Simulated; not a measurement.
# O12Ba4Mo2Mn2, PBE +U: a self-consistent calculation at fixed positions

Program: an electronic-structure code (development build), plane waves with its own PAW datasets. The cell matches entry 7222334 of the Crystallography Open Database, at 1.025 times its volume per atom.

## Input

Lengths are in Å, energies in eV and positions fractional. Keys for the starting density, mixing and convergence are left out.

```yaml
crystal:
  lattice:
    - [4.12503756, 8.25007513, 4.12503756]
    - [4.12503756, 0.0, 4.12503756]
    - [-4.12503756, 0.0, 4.12503756]
  atoms:
    - { symbol: O, position: [0.0, 0.264, 0.736] }
    - { symbol: O, position: [0.5, 0.264, 0.236] }
    - { symbol: O, position: [0.264, 0.736, 0.0] }
    - { symbol: O, position: [0.764, 0.736, 0.5] }
    - { symbol: O, position: [0.0, 0.736, 0.264] }
    - { symbol: O, position: [0.5, 0.736, 0.764] }
    - { symbol: O, position: [0.236, 0.264, 0.5] }
    - { symbol: O, position: [0.736, 0.264, 0.0] }
    - { symbol: O, position: [0.0, 0.264, 0.264] }
    - { symbol: O, position: [0.5, 0.264, 0.764] }
    - { symbol: O, position: [0.0, 0.736, 0.736] }
    - { symbol: O, position: [0.5, 0.736, 0.236] }
    - { symbol: Ba, position: [0.25, 0.25, 0.0] }
    - { symbol: Ba, position: [0.75, 0.25, 0.5] }
    - { symbol: Ba, position: [0.25, 0.75, 0.5] }
    - { symbol: Ba, position: [0.75, 0.75, 0.0] }
    - { symbol: Mo, position: [0.0, 0.5, 0.5], spin: 2.0 }
    - { symbol: Mo, position: [0.5, 0.5, 0.0], spin: -2.0 }
    - { symbol: Mn, position: [0.0, 0.0, 0.0], spin: 4.5 }
    - { symbol: Mn, position: [0.5, 0.0, 0.5], spin: -4.5 }
kpoints:
  mp_grid: { grid: [2, 4, 3], shift: [0.5, 0.0, 0.0] }
magnetization:
  spin_polarized: true
scf:
  occupations: { method: fermi_dirac }
hamiltonian:
  pseudopotentials: { kind: paw }
  xc: pbe
  hubbard:
    projectors: all-electron-ortho-atomic
    sites: [{ species: Mn, l: d, u_eff: 2.51 }]
basis:
  ecutwfc: 420
```

## Result

- Free energy: -48333.5088 eV per cell, -2416.6754 eV per atom (its zero depends on the PAW datasets)
- Energy extrapolated to zero smearing: -48333.5030 eV per cell
- Valence electrons: 170
- k-points at the start of the run: 8
- Spin: collinear
- Total spin moment of the cell: about 0.0 μB

Electrons near each atom are the smooth valence density's integral over a sphere (radii in Å: O 0.95, Ba 1.40, Mo 1.40, Mn 1.40). The spheres may overlap, only waves up to 11 Å⁻¹ are summed, and the values aren't ionic charges. The spin moments are the program's own, from other spheres that don't overlap.

| Atom | Electrons | Spin moment, μB |
|---|---|---|
| O 1 | 5.69 | 0.02 |
| O 2 | 5.69 | -0.02 |
| O 3 | 5.69 | 0.01 |
| O 4 | 5.69 | -0.01 |
| O 5 | 5.69 | 0.02 |
| O 6 | 5.69 | -0.02 |
| O 7 | 5.69 | -0.01 |
| O 8 | 5.69 | 0.01 |
| O 9 | 5.69 | 0.02 |
| O 10 | 5.69 | -0.02 |
| O 11 | 5.69 | 0.02 |
| O 12 | 5.69 | -0.02 |
| Ba 13 | 7.38 | 0.00 |
| Ba 14 | 7.38 | 0.00 |
| Ba 15 | 7.38 | 0.00 |
| Ba 16 | 7.38 | 0.00 |
| Mo 17 | 13.53 | 0.02 |
| Mo 18 | 13.53 | -0.02 |
| Mn 19 | 14.16 | 4.16 |
| Mn 20 | 14.16 | -4.16 |

Long-wave Fourier components of the smooth valence density, as its integral over the cell times exp(-iG·r), in electrons:

| h k l | d, Å | Re | Im |
|---|---|---|---|
| 0 1 0 | 4.763 | -1.59 | 0.00 |
| 1 0 1 | 4.763 | -1.59 | 0.00 |
| 1 0 -1 | 4.763 | -1.59 | 0.00 |
| 2 1 0 | 4.763 | -1.59 | 0.00 |
| 2 0 0 | 4.125 | 42.9 | 0.00 |
| 1 1 1 | 4.125 | 42.9 | 0.00 |
| 1 1 -1 | 4.125 | 42.9 | 0.00 |
| 1 -1 1 | 2.917 | 30.6 | 0.00 |
| 1 -1 -1 | 2.917 | 30.6 | 0.00 |
| 3 1 1 | 2.917 | 30.6 | 0.00 |
| 3 1 -1 | 2.917 | 30.6 | 0.00 |
| 0 0 2 | 2.917 | 30.6 | 0.00 |
| 2 2 0 | 2.917 | 30.6 | 0.00 |
| 2 -1 0 | 2.487 | 7.62 | 0.00 |

This state isn't known to be the ground state.
